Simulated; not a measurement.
# Pb3Na, PBE: a self-consistent calculation at fixed positions

Program: an electronic-structure code (development build), plane waves with its own PAW datasets. The cell is a crystal's, with a point defect. It was generated, and needn't be a real material.

## Input

Lengths are in Å, energies in eV and positions fractional. Keys for the starting density, mixing and convergence are left out.

```yaml
crystal:
  lattice:
    - [4.801351, -0.019311, 0.031739]
    - [-0.019311, 4.865993, 0.020314]
    - [0.031739, 0.020314, 4.813685]
  atoms:
    - { symbol: Pb, position: [0.938436, 0.990228, 0.992985] }
    - { symbol: Pb, position: [0.009947, 0.512374, 0.531571] }
    - { symbol: Na, position: [0.453642, 0.931592, 0.527725] }
    - { symbol: Pb, position: [0.49701, 0.528032, 0.006474] }
kpoints:
  mp_grid: { grid: [4, 4, 4], shift: [0.0, 0.5, 0.5] }
magnetization:
  spin_polarized: false
scf:
  occupations: { method: fermi_dirac, width: 0.1353 }
  lower_state_search: "off"
hamiltonian:
  pseudopotentials: { kind: paw }
  xc: pbe
basis:
  ecutwfc: 420
```

## Result

- Free energy: -37205.7225 eV per cell, -9301.4306 eV per atom (its zero depends on the PAW datasets)
- Energy extrapolated to zero smearing: -37205.6651 eV per cell
- Valence electrons: 51
- k-points at the start of the run: 32
- Spin: not polarised

Electrons near each atom are the smooth valence density's integral over a sphere (radii in Å: Pb 1.40, Na 1.40). The spheres may overlap, only waves up to 11 Å⁻¹ are summed, and the values aren't ionic charges.

| Atom | Electrons |
|---|---|
| Pb 1 | 12.03 |
| Pb 2 | 12.02 |
| Na 3 | 8.35 |
| Pb 4 | 12.04 |

Long-wave Fourier components of the smooth valence density, as the integral over the cell of the density times exp(-iG·r), in electrons:

| h k l | d, Å | Re | Im |
|---|---|---|---|
| 0 1 0 | 4.866 | -3.47 | 6.60 |
| 0 0 1 | 4.813 | 3.23 | 3.47 |
| 1 0 0 | 4.801 | 2.48 | 0.93 |
| 0 1 1 | 3.437 | 1.57 | -1.37 |
| 1 -1 0 | 3.431 | 1.02 | 5.21 |
| 1 0 1 | 3.422 | -2.07 | 6.70 |
| 0 1 -1 | 3.408 | 2.75 | -1.66 |
| 1 1 0 | 3.404 | 2.40 | -1.09 |
| 1 0 -1 | 3.377 | -2.62 | 4.28 |
| 1 1 1 | 2.799 | 24.8 | 2.96 |
| 1 -1 1 | 2.799 | 26.2 | 0.31 |
| 1 -1 -1 | 2.789 | 26.4 | 5.20 |
| 1 1 -1 | 2.759 | 23.7 | 7.26 |
| 0 2 0 | 2.433 | 20.8 | 2.39 |

This state isn't known to be the ground state.
